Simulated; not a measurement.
# Sn8Ru2Li2, a composed functional: a self-consistent calculation at fixed positions

Program: an electronic-structure code (development build), plane waves with its own PAW datasets. The cell is strained, with displaced atoms. It was generated, and needn't be a real material.

## Input

Lengths are in Å, energies in eV and positions fractional. Keys for the starting density, mixing and convergence are left out.

```yaml
crystal:
  lattice:
    - [0.049167, 6.598822, 0.035301]
    - [6.692765, 0.049167, -0.060743]
    - [3.422165, 3.29424, -5.642399]
  atoms:
    - { symbol: Sn, position: [0.713, 0.518555, 0.272679] }
    - { symbol: Sn, position: [0.539457, 0.018207, 0.248995] }
    - { symbol: Sn, position: [0.028698, 0.197921, 0.264502] }
    - { symbol: Sn, position: [0.195307, 0.682402, 0.306597] }
    - { symbol: Sn, position: [0.819897, 0.326458, 0.700694] }
    - { symbol: Sn, position: [0.935658, 0.808134, 0.713976] }
    - { symbol: Sn, position: [0.475575, 0.979843, 0.730727] }
    - { symbol: Sn, position: [0.261991, 0.436058, 0.769246] }
    - { symbol: Ru, position: [0.249734, 0.284965, 0.483006] }
    - { symbol: Ru, position: [0.762313, 0.744597, 0.499167] }
    - { symbol: Li, position: [0.0076, 0.990886, 0.006326] }
    - { symbol: Li, position: [0.511048, 0.493247, 0.972498] }
kpoints:
  mp_grid: { grid: [3, 3, 3], shift: [0.0, 0.5, 0.5] }
magnetization:
  spin_polarized: false
scf:
  occupations: { method: fermi_dirac, width: 0.0525 }
  lower_state_search: "off"
hamiltonian:
  pseudopotentials: { kind: paw }
  xc: { exchange: { rpbe: 0.35, rpw86: 0.65 }, correlation: pbe }
basis:
  ecutwfc: 420
```

## Result

- Free energy: -60703.8817 eV per cell, -5058.6568 eV per atom (its zero depends on the PAW datasets)
- Energy extrapolated to zero smearing: -60703.8607 eV per cell
- Valence electrons: 150
- k-points at the start of the run: 14
- Spin: not polarised

Electrons near each atom are the smooth valence density's integral over a sphere (radii in Å: Sn 1.40, Ru 1.40, Li 1.40). The spheres may overlap, only waves up to 11 Å⁻¹ are summed, and the values aren't ionic charges.

| Atom | Electrons |
|---|---|
| Sn 1 | 12.27 |
| Sn 2 | 12.23 |
| Sn 3 | 12.37 |
| Sn 4 | 12.50 |
| Sn 5 | 12.45 |
| Sn 6 | 12.37 |
| Sn 7 | 12.23 |
| Sn 8 | 12.30 |
| Ru 9 | 15.26 |
| Ru 10 | 15.34 |
| Li 11 | 2.88 |
| Li 12 | 2.91 |

Long-wave Fourier components of the smooth valence density, as its integral over the cell times exp(-iG·r), in electrons:

| h k l | d, Å | Re | Im |
|---|---|---|---|
| 0 1 1 | 5.799 | 4.54 | -3.10 |
| 1 0 0 | 5.719 | 5.80 | 2.88 |
| 0 1 0 | 5.706 | -4.96 | -2.58 |
| 1 0 1 | 5.666 | -6.73 | -1.81 |
| 0 0 1 | 5.629 | -35.5 | -1.36 |
| 1 1 1 | 4.734 | 6.21 | -7.93 |
| 1 -1 0 | 4.663 | 8.31 | 3.61 |
| 1 1 2 | 3.632 | -12.9 | 5.70 |
| 1 -1 -1 | 3.628 | -13.3 | -0.57 |
| 1 1 0 | 3.614 | -24.4 | 2.34 |
| 1 -1 1 | 3.556 | -11.9 | 3.00 |
| 0 2 1 | 3.346 | -8.05 | -3.37 |
| 2 0 1 | 3.299 | -7.03 | -3.07 |
| 0 1 2 | 3.299 | -4.81 | -4.91 |

This state isn't known to be the ground state.
